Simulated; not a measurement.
# O6USb2, a composed functional: a self-consistent calculation at fixed positions

Program: an electronic-structure code (development build), plane waves with its own PAW datasets. The cell matches entry 1535300 of the Crystallography Open Database, at 1.000 times its volume per atom.

## Input

Lengths are in Å, energies in eV and positions fractional. Keys for the starting density, mixing and convergence are left out.

```yaml
crystal:
  lattice:
    - [6.745, 2.0017, 0.0]
    - [6.745, -2.0017, 0.0]
    - [1.2583, 0.0, -4.98556]
  atoms:
    - { symbol: O, position: [0.4171, 0.4171, 0.8339] }
    - { symbol: O, position: [0.5829, 0.5829, 0.1661] }
    - { symbol: O, position: [0.6963, 0.6963, 0.5987] }
    - { symbol: O, position: [0.3037, 0.3037, 0.4013] }
    - { symbol: U, position: [0.5, 0.5, 0.5] }
    - { symbol: O, position: [0.9309, 0.9309, 0.3798] }
    - { symbol: O, position: [0.0691, 0.0691, 0.6202] }
    - { symbol: Sb, position: [0.80844, 0.80844, 0.24275] }
    - { symbol: Sb, position: [0.19156, 0.19156, 0.75725] }
kpoints:
  mp_grid: { grid: [5, 5, 4], shift: [0.5, 0.5, 0.0] }
magnetization:
  spin_polarized: false
scf:
  occupations: { method: fermi_dirac }
  lower_state_search: standard
hamiltonian:
  pseudopotentials: { kind: paw }
  xc: { exchange: r2scan, correlation: pbe }
basis:
  ecutwfc: 500
```

## Result

- Free energy: -30510.7965 eV per cell, -3390.0885 eV per atom (its zero depends on the PAW datasets)
- Energy extrapolated to zero smearing: -30510.7964 eV per cell
- Valence electrons: 80
- k-points at the start of the run: 33
- Spin: not polarised

Electrons near each atom are the smooth valence density's integral over a sphere (radii in Å: O 0.95, U 1.40, Sb 1.40). The spheres may overlap, only waves up to 11 Å⁻¹ are summed, and the values aren't ionic charges.

| Atom | Electrons |
|---|---|
| O 1 | 5.86 |
| O 2 | 5.86 |
| O 3 | 5.80 |
| O 4 | 5.80 |
| U 5 | 11.84 |
| O 6 | 5.80 |
| O 7 | 5.80 |
| Sb 8 | 13.25 |
| Sb 9 | 13.25 |

Long-wave Fourier components of the smooth valence density, as the integral over the cell of the density times exp(-iG·r), in electrons:

| h k l | d, Å | Re | Im |
|---|---|---|---|
| 1 1 0 | 6.540 | -3.91 | 0.00 |
| 0 0 1 | 4.986 | -19.6 | 0.00 |
| 1 1 1 | 4.536 | 11.3 | 0.00 |
| 0 1 0 | 3.828 | -2.85 | 0.00 |
| 1 0 0 | 3.828 | -2.85 | 0.00 |
| 1 1 -1 | 3.566 | -18.1 | 0.00 |
| 2 2 0 | 3.270 | 4.05 | 0.00 |
| 0 1 1 | 3.147 | 17.0 | 0.00 |
| 1 0 1 | 3.147 | 17.0 | 0.00 |
| 2 2 1 | 3.105 | -32.0 | 0.00 |
| 1 2 0 | 2.949 | -10.8 | 0.00 |
| 2 1 0 | 2.949 | -10.8 | 0.00 |
| 0 1 -1 | 2.936 | -19.4 | 0.00 |
| 1 0 -1 | 2.936 | -19.4 | 0.00 |

This state isn't known to be the ground state.
